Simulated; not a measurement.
# HgS4Cd, PBE with spin-orbit coupling: a self-consistent calculation at fixed positions

Program: an electronic-structure code (development build), plane waves with its own PAW datasets. The cell matches entry 8104216 of the Crystallography Open Database, at 1.013 times its volume per atom.

## Input

Lengths are in Å, energies in eV and positions fractional. Keys for the starting density, mixing and convergence are left out.

```yaml
crystal:
  lattice:
    - [0.0, 0.0, 4.34921]
    - [5.765466, -5.765466, 2.174605]
    - [5.765466, 5.765466, -2.174605]
  atoms:
    - { symbol: Hg, position: [0.0, 0.0, 0.0] }
    - { symbol: S, position: [0.424, 0.014, 0.282] }
    - { symbol: S, position: [0.562, 0.282, 0.986] }
    - { symbol: S, position: [0.156, 0.986, 0.718] }
    - { symbol: S, position: [0.858, 0.718, 0.014] }
    - { symbol: Cd, position: [0.75, 0.5, 0.5] }
kpoints:
  mp_grid: { grid: [5, 3, 3], shift: [0.0, 0.5, 0.5] }
magnetization:
  noncollinear: true
  spin_orbit: true
scf:
  occupations: { method: fermi_dirac }
hamiltonian:
  pseudopotentials: { kind: paw_fr }
  xc: pbe
basis:
  ecutwfc: 420
```

## Result

- Free energy: -25710.8464 eV per cell, -4285.1411 eV per atom (its zero depends on the PAW datasets)
- Energy extrapolated to zero smearing: -25710.5359 eV per cell
- Valence electrons: 64
- k-points at the start of the run: 23
- Spin: spinor wavefunctions, with every site's spin moment under 0.01 μB

Electrons near each atom are the smooth valence density's integral over a sphere (radii in Å: Hg 1.40, S 1.32, Cd 1.40). The spheres may overlap, only waves up to 11 Å⁻¹ are summed, and the values aren't ionic charges.

| Atom | Electrons |
|---|---|
| Hg 1 | 18.45 |
| S 2 | 4.83 |
| S 3 | 4.83 |
| S 4 | 4.83 |
| S 5 | 4.83 |
| Cd 6 | 18.47 |

Long-wave Fourier components of the smooth valence density, as its integral over the cell times exp(-iG·r), in electrons:

| h k l | d, Å | Re | Im |
|---|---|---|---|
| 0 0 1 | 8.154 | 8.45 | 0.00 |
| 0 1 0 | 8.154 | 8.45 | 0.00 |
| 0 1 1 | 5.766 | 30.9 | 0.00 |
| 0 1 -1 | 5.766 | 30.9 | 0.00 |
| 0 0 2 | 4.077 | 31.3 | 0.00 |
| 0 2 0 | 4.077 | 31.3 | 0.00 |
| 1 0 0 | 4.069 | 12.8 | 15.3 |
| 1 0 -1 | 4.069 | 12.8 | -15.3 |
| 1 1 0 | 4.069 | 12.8 | -15.3 |
| 1 1 -1 | 4.069 | 12.8 | 15.3 |
| 0 1 2 | 3.646 | -6.85 | 0.00 |
| 0 1 -2 | 3.646 | -9.56 | 0.00 |
| 0 2 1 | 3.646 | -9.56 | 0.00 |
| 0 2 -1 | 3.646 | -6.85 | 0.00 |

A later search on this cell and these settings reached a state 135 meV per atom lower, so the state above isn't the ground state.
